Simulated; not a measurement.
# Hg4O8, PBE: a self-consistent calculation at fixed positions

Program: an electronic-structure code (development build), plane waves with its own PAW datasets. The cell is strained, with displaced atoms. It was generated, and needn't be a real material.

## Input

Lengths are in Å, energies in eV and positions fractional. Keys for the starting density, mixing and convergence are left out.

```yaml
crystal:
  lattice:
    - [5.793112, -0.083304, 0.101224]
    - [-0.082345, 6.260724, -0.001827]
    - [0.079914, -0.001459, 4.887125]
  atoms:
    - { symbol: Hg, position: [0.983284, 0.001769, 0.983607] }
    - { symbol: Hg, position: [0.481255, 0.999172, 0.51936] }
    - { symbol: Hg, position: [0.483066, 0.530087, 0.003408] }
    - { symbol: Hg, position: [0.991851, 0.501965, 0.496984] }
    - { symbol: O, position: [0.075607, 0.045003, 0.409536] }
    - { symbol: O, position: [0.467341, 0.929787, 0.930257] }
    - { symbol: O, position: [0.570789, 0.425586, 0.635482] }
    - { symbol: O, position: [0.911098, 0.556379, 0.081158] }
    - { symbol: O, position: [0.912772, 0.91656, 0.555272] }
    - { symbol: O, position: [0.574131, 0.097098, 0.087426] }
    - { symbol: O, position: [0.471294, 0.579926, 0.403682] }
    - { symbol: O, position: [0.054636, 0.439425, 0.892848] }
kpoints:
  mp_grid: { grid: [3, 3, 4], shift: [0.0, 0.0, 0.5] }
magnetization:
  spin_polarized: false
scf:
  occupations: { method: fermi_dirac }
  lower_state_search: "off"
hamiltonian:
  pseudopotentials: { kind: paw }
  xc: pbe
basis:
  ecutwfc: 420
```

## Result

- Free energy: -59771.4643 eV per cell, -4980.9554 eV per atom (its zero depends on the PAW datasets)
- Energy extrapolated to zero smearing: -59771.4480 eV per cell
- Valence electrons: 128
- k-points at the start of the run: 18
- Spin: not polarised

Electrons near each atom are the smooth valence density's integral over a sphere (radii in Å: Hg 1.40, O 0.95). The spheres may overlap, only waves up to 11 Å⁻¹ are summed, and the values aren't ionic charges.

| Atom | Electrons |
|---|---|
| Hg 1 | 18.46 |
| Hg 2 | 18.55 |
| Hg 3 | 18.80 |
| Hg 4 | 18.60 |
| O 5 | 5.69 |
| O 6 | 5.69 |
| O 7 | 5.54 |
| O 8 | 5.66 |
| O 9 | 5.69 |
| O 10 | 5.63 |
| O 11 | 5.55 |
| O 12 | 5.69 |

Long-wave Fourier components of the smooth valence density, as its integral over the cell times exp(-iG·r), in electrons:

| h k l | d, Å | Re | Im |
|---|---|---|---|
| 0 1 0 | 6.259 | -0.18 | 3.87 |
| 1 0 0 | 5.789 | -1.19 | 2.98 |
| 0 0 1 | 4.885 | 0.80 | 3.12 |
| 1 -1 0 | 4.309 | -0.38 | 1.71 |
| 1 1 0 | 4.193 | -0.50 | -2.63 |
| 0 1 1 | 3.851 | -0.20 | 1.39 |
| 0 1 -1 | 3.851 | -2.48 | -0.91 |
| 1 0 1 | 3.797 | -2.02 | 1.06 |
| 1 0 -1 | 3.673 | -1.49 | 2.30 |
| 1 -1 1 | 3.273 | 26.2 | 6.59 |
| 1 1 1 | 3.221 | 27.7 | 0.81 |
| 1 -1 -1 | 3.192 | 26.7 | 9.12 |
| 1 1 -1 | 3.144 | 29.1 | 3.60 |
| 0 2 0 | 3.129 | 72.3 | -4.49 |

This state isn't known to be the ground state.
